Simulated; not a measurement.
# Ni2F4, r2SCAN +U: a self-consistent calculation at fixed positions

Program: an electronic-structure code (development build), plane waves with its own PAW datasets. The cell is a known structure type with other elements put in, at an estimated volume. It was generated, and needn't be a real material.

## Input

Lengths are in Å, energies in eV and positions fractional. Keys for the starting density, mixing and convergence are left out.

```yaml
crystal:
  lattice:
    - [4.62097145, 0.0, 0.0]
    - [0.0, 4.62097145, 0.0]
    - [0.0, 0.0, 3.03760333]
  atoms:
    - { symbol: Ni, position: [0.0, 0.0, 0.0], spin: 2.0 }
    - { symbol: Ni, position: [0.5, 0.5, 0.5], spin: -2.0 }
    - { symbol: F, position: [0.304, 0.304, 0.0] }
    - { symbol: F, position: [0.696, 0.696, 0.0] }
    - { symbol: F, position: [0.804, 0.196, 0.5] }
    - { symbol: F, position: [0.196, 0.804, 0.5] }
kpoints:
  mp_grid: { grid: [4, 4, 6], shift: [0.5, 0.5, 0.0] }
magnetization:
  spin_polarized: true
scf:
  occupations: { method: fermi_dirac, width: 0.071 }
hamiltonian:
  pseudopotentials: { kind: paw }
  xc: r2scan
  hubbard:
    projectors: all-electron-ortho-atomic
    sites: [{ species: Ni, l: d, u_eff: 6.21 }]
basis:
  ecutwfc: 500
```

## Result

- Free energy: -14930.3251 eV per cell, -2488.3875 eV per atom (its zero depends on the PAW datasets)
- Energy extrapolated to zero smearing: -14930.3251 eV per cell
- Valence electrons: 64
- k-points at the start of the run: 24
- Spin: collinear
- Total spin moment of the cell: about 0.0 μB

Electrons near each atom are the smooth valence density's integral over a sphere (radii in Å: Ni 1.38, F 0.96). The spheres may overlap, only waves up to 11 Å⁻¹ are summed, and the values aren't ionic charges. The spin moments are the program's own, from other spheres that don't overlap.

| Atom | Electrons | Spin moment, μB |
|---|---|---|
| Ni 1 | 17.64 | 1.78 |
| Ni 2 | 17.64 | -1.78 |
| F 3 | 6.79 | -0.02 |
| F 4 | 6.79 | -0.02 |
| F 5 | 6.79 | 0.02 |
| F 6 | 6.79 | 0.02 |

Long-wave Fourier components of the smooth valence density, as its integral over the cell times exp(-iG·r), in electrons:

| h k l | d, Å | Re | Im |
|---|---|---|---|
| 1 1 0 | 3.268 | 30.2 | 0.00 |
| 1 -1 0 | 3.268 | 30.2 | 0.00 |
| 0 1 1 | 2.538 | 18.0 | 0.00 |
| 0 1 -1 | 2.538 | 18.0 | 0.00 |
| 1 0 1 | 2.538 | 18.0 | 0.00 |
| 1 0 -1 | 2.538 | 18.0 | 0.00 |
| 0 2 0 | 2.311 | 8.99 | 0.00 |
| 2 0 0 | 2.311 | 8.99 | 0.00 |
| 1 1 1 | 2.225 | -15.9 | 0.00 |
| 1 1 -1 | 2.225 | -15.9 | 0.00 |
| 1 -1 1 | 2.225 | 15.9 | 0.00 |
| 1 -1 -1 | 2.225 | 15.9 | 0.00 |
| 1 2 0 | 2.067 | 9.84 | 0.00 |
| 1 -2 0 | 2.067 | -9.84 | 0.00 |

This state isn't known to be the ground state.
